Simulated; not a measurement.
# Ca3PdO, a composed functional: a self-consistent calculation at fixed positions

Program: an electronic-structure code (development build), plane waves with its own PAW datasets. The cell is a known structure type with other elements put in, at an estimated volume. It was generated, and needn't be a real material.

## Input

Lengths are in Å, energies in eV and positions fractional. Keys for the starting density, mixing and convergence are left out.

```yaml
crystal:
  lattice:
    - [4.658962, 0.0, 0.0]
    - [0.0, 4.658962, 0.0]
    - [0.0, 0.0, 4.658962]
  atoms:
    - { symbol: Ca, position: [0.0, 0.5, 0.5] }
    - { symbol: Ca, position: [0.5, 0.0, 0.5] }
    - { symbol: Ca, position: [0.5, 0.5, 0.0] }
    - { symbol: Pd, position: [0.0, 0.0, 0.0] }
    - { symbol: O, position: [0.5, 0.5, 0.5] }
kpoints:
  mp_grid: { grid: [4, 4, 4], shift: [0.5, 0.5, 0.5] }
magnetization:
  spin_polarized: false
scf:
  occupations: { method: gaussian, width: 0.1915 }
  lower_state_search: "off"
hamiltonian:
  pseudopotentials: { kind: paw }
  xc: { exchange: { slater: 0.6, b88: 0.4 }, correlation: lda }
basis:
  ecutwfc: 420
```

## Result

- Free energy: -12894.5154 eV per cell, -2578.9031 eV per atom (its zero depends on the PAW datasets)
- Energy extrapolated to zero smearing: -12894.4904 eV per cell
- Valence electrons: 54
- k-points at the start of the run: 4
- Spin: not polarised

Electrons near each atom are the smooth valence density's integral over a sphere (radii in Å: Ca 1.40, Pd 1.40, O 0.95). The spheres may overlap, only waves up to 11 Å⁻¹ are summed, and the values aren't ionic charges.

| Atom | Electrons |
|---|---|
| Ca 1 | 8.61 |
| Ca 2 | 8.61 |
| Ca 3 | 8.61 |
| Pd 4 | 17.20 |
| O 5 | 5.71 |

Long-wave Fourier components of the smooth valence density, as its integral over the cell times exp(-iG·r), in electrons:

| h k l | d, Å | Re | Im |
|---|---|---|---|
| 0 0 1 | 4.659 | 2.16 | 0.00 |
| 0 1 0 | 4.659 | 2.16 | 0.00 |
| 1 0 0 | 4.659 | 2.16 | 0.00 |
| 0 1 1 | 3.294 | 11.3 | 0.00 |
| 0 1 -1 | 3.294 | 11.3 | 0.00 |
| 1 0 1 | 3.294 | 11.3 | 0.00 |
| 1 0 -1 | 3.294 | 11.3 | 0.00 |
| 1 1 0 | 3.294 | 11.3 | 0.00 |
| 1 -1 0 | 3.294 | 11.3 | 0.00 |
| 1 1 1 | 2.690 | 21.6 | 0.00 |
| 1 1 -1 | 2.690 | 21.6 | 0.00 |
| 1 -1 1 | 2.690 | 21.6 | 0.00 |
| 1 -1 -1 | 2.690 | 21.6 | 0.00 |
| 0 0 2 | 2.329 | 26.0 | 0.00 |

This state isn't known to be the ground state.
